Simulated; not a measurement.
# Ba2Mn2As2F2, PBEsol with spin-orbit coupling: a self-consistent calculation at fixed positions

Program: an electronic-structure code (development build), plane waves with its own PAW datasets. The cell is a known structure type with other elements put in, then strained and with its atoms displaced. It was generated, and needn't be a real material.

## Input

Lengths are in Å, energies in eV and positions fractional. Keys for the starting density, mixing and convergence are left out.

```yaml
crystal:
  lattice:
    - [4.28352, -0.023766, -0.001128]
    - [-0.023766, 4.312559, -0.039153]
    - [-0.002565, -0.089036, 9.806538]
  atoms:
    - { symbol: Ba, position: [0.270514, 0.276177, 0.3403] }
    - { symbol: Ba, position: [0.762243, 0.778483, 0.65728] }
    - { symbol: Mn, position: [0.265885, 0.766393, 0.002419], spin: 4.5, spin_axis: [-0.00026, -0.00908, 0.99996] }
    - { symbol: Mn, position: [0.7476, 0.241482, 0.994267], spin: -4.5, spin_axis: [-0.00026, -0.00908, 0.99996] }
    - { symbol: As, position: [0.791186, 0.748659, 0.157469] }
    - { symbol: As, position: [0.234742, 0.240134, 0.861448] }
    - { symbol: F, position: [0.256316, 0.746745, 0.500744] }
    - { symbol: F, position: [0.740101, 0.23973, 0.505186] }
kpoints:
  mp_grid: { grid: [4, 4, 2], shift: [0.0, 0.0, 0.5] }
magnetization:
  noncollinear: true
  spin_orbit: true
scf:
  occupations: { method: fermi_dirac, width: 0.0308 }
hamiltonian:
  pseudopotentials: { kind: paw_fr }
  xc: pbesol
basis:
  ecutwfc: 420
```

## Result

- Free energy: -30708.2498 eV per cell, -3838.5312 eV per atom (its zero depends on the PAW datasets)
- Energy extrapolated to zero smearing: -30708.2498 eV per cell
- Valence electrons: 94
- k-points at the start of the run: 32
- Spin: spinor wavefunctions
- Total spin moment of the cell: about (0.0, 0.0, 0.0) μB

Electrons near each atom are the smooth valence density's integral over a sphere (radii in Å: Ba 1.40, Mn 1.40, As 1.40, F 0.96). The spheres may overlap, only waves up to 11 Å⁻¹ are summed, and the values aren't ionic charges. The spin moments are the program's own, under a smooth weight round each atom that overlaps its neighbours', so an atom can show some of a neighbour's spin and they needn't add up to the total.

| Atom | Electrons | Spin moment (x, y, z), μB |
|---|---|---|
| Ba 1 | 7.35 | 0.00, 0.00, 0.00 |
| Ba 2 | 7.36 | 0.00, 0.00, 0.00 |
| Mn 3 | 14.17 | 0.51, 0.44, 3.41 |
| Mn 4 | 14.17 | -0.50, -0.44, -3.40 |
| As 5 | 14.11 | 0.00, 0.00, 0.00 |
| As 6 | 14.23 | 0.00, 0.00, -0.01 |
| F 7 | 6.69 | 0.00, 0.00, 0.00 |
| F 8 | 6.69 | 0.00, 0.00, 0.00 |

Long-wave Fourier components of the smooth valence density, as its integral over the cell times exp(-iG·r), in electrons:

| h k l | d, Å | Re | Im |
|---|---|---|---|
| 0 0 1 | 9.805 | 22.6 | -0.55 |
| 0 0 2 | 4.903 | 26.1 | 0.84 |
| 0 1 0 | 4.312 | 2.96 | -0.03 |
| 1 0 0 | 4.283 | 1.95 | -0.27 |
| 0 1 -1 | 3.974 | -9.19 | -3.38 |
| 1 0 -1 | 3.926 | -7.39 | -0.54 |
| 1 0 1 | 3.924 | 11.0 | -2.10 |
| 0 1 1 | 3.921 | 13.1 | 0.90 |
| 0 0 3 | 3.268 | -1.71 | 5.06 |
| 0 1 -2 | 3.267 | -26.3 | -1.80 |
| 1 0 -2 | 3.227 | -29.0 | 0.00 |
| 1 0 2 | 3.225 | 23.0 | -4.32 |
| 0 1 2 | 3.209 | 29.6 | -2.76 |
| 1 -1 0 | 3.056 | -4.84 | -1.16 |

This state isn't known to be the ground state.
